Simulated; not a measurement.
# YPb3, r2SCAN with spin-orbit coupling: a self-consistent calculation at fixed positions

Program: an electronic-structure code (development build), plane waves with its own PAW datasets. The cell is strained, with displaced atoms. It was generated, and needn't be a real material.

## Input

Lengths are in Å, energies in eV and positions fractional. Keys for the starting density, mixing and convergence are left out.

```yaml
crystal:
  lattice:
    - [4.766255, -0.003499, 0.014313]
    - [-0.003499, 4.788146, 0.014708]
    - [0.014313, 0.014708, 4.800558]
  atoms:
    - { symbol: "Y", position: [0.981073, 0.011731, 0.0029] }
    - { symbol: Pb, position: [0.960393, 0.536351, 0.490484] }
    - { symbol: Pb, position: [0.475479, 0.003006, 0.465612] }
    - { symbol: Pb, position: [0.46963, 0.475782, 0.970473] }
kpoints:
  mp_grid: { grid: [4, 4, 4], shift: [0.0, 0.5, 0.5] }
magnetization:
  noncollinear: true
  spin_orbit: true
scf:
  occupations: { method: fermi_dirac }
hamiltonian:
  pseudopotentials: { kind: paw_fr }
  xc: r2scan
basis:
  ecutwfc: 500
```

## Result

- Free energy: -39519.0237 eV per cell, -9879.7559 eV per atom (its zero depends on the PAW datasets)
- Energy extrapolated to zero smearing: -39518.9976 eV per cell
- Valence electrons: 53
- k-points at the start of the run: 32
- Spin: spinor wavefunctions, with every site's spin moment under 0.01 μB

Electrons near each atom are the smooth valence density's integral over a sphere (radii in Å: Y 1.40, Pb 1.40). The spheres may overlap, only waves up to 11 Å⁻¹ are summed, and the values aren't ionic charges.

| Atom | Electrons |
|---|---|
| Y 1 | 8.79 |
| Pb 2 | 12.15 |
| Pb 3 | 12.15 |
| Pb 4 | 12.15 |

Long-wave Fourier components of the smooth valence density, as its integral over the cell times exp(-iG·r), in electrons:

| h k l | d, Å | Re | Im |
|---|---|---|---|
| 0 0 1 | 4.800 | -2.84 | -1.12 |
| 0 1 0 | 4.788 | -2.54 | 0.02 |
| 1 0 0 | 4.766 | -2.97 | -0.12 |
| 0 1 1 | 3.401 | -2.14 | -6.45 |
| 1 0 1 | 3.392 | -2.24 | -2.06 |
| 1 -1 0 | 3.380 | -1.68 | -3.89 |
| 0 1 -1 | 3.380 | -2.75 | -0.45 |
| 1 1 0 | 3.375 | -3.05 | 1.77 |
| 1 0 -1 | 3.372 | -2.56 | -1.34 |
| 1 1 1 | 2.772 | 23.9 | 6.49 |
| 1 -1 -1 | 2.764 | 24.5 | 2.47 |
| 1 -1 1 | 2.764 | 23.5 | 8.42 |
| 1 1 -1 | 2.750 | 24.9 | 0.55 |
| 0 0 2 | 2.400 | 19.9 | 4.98 |

This state isn't known to be the ground state.
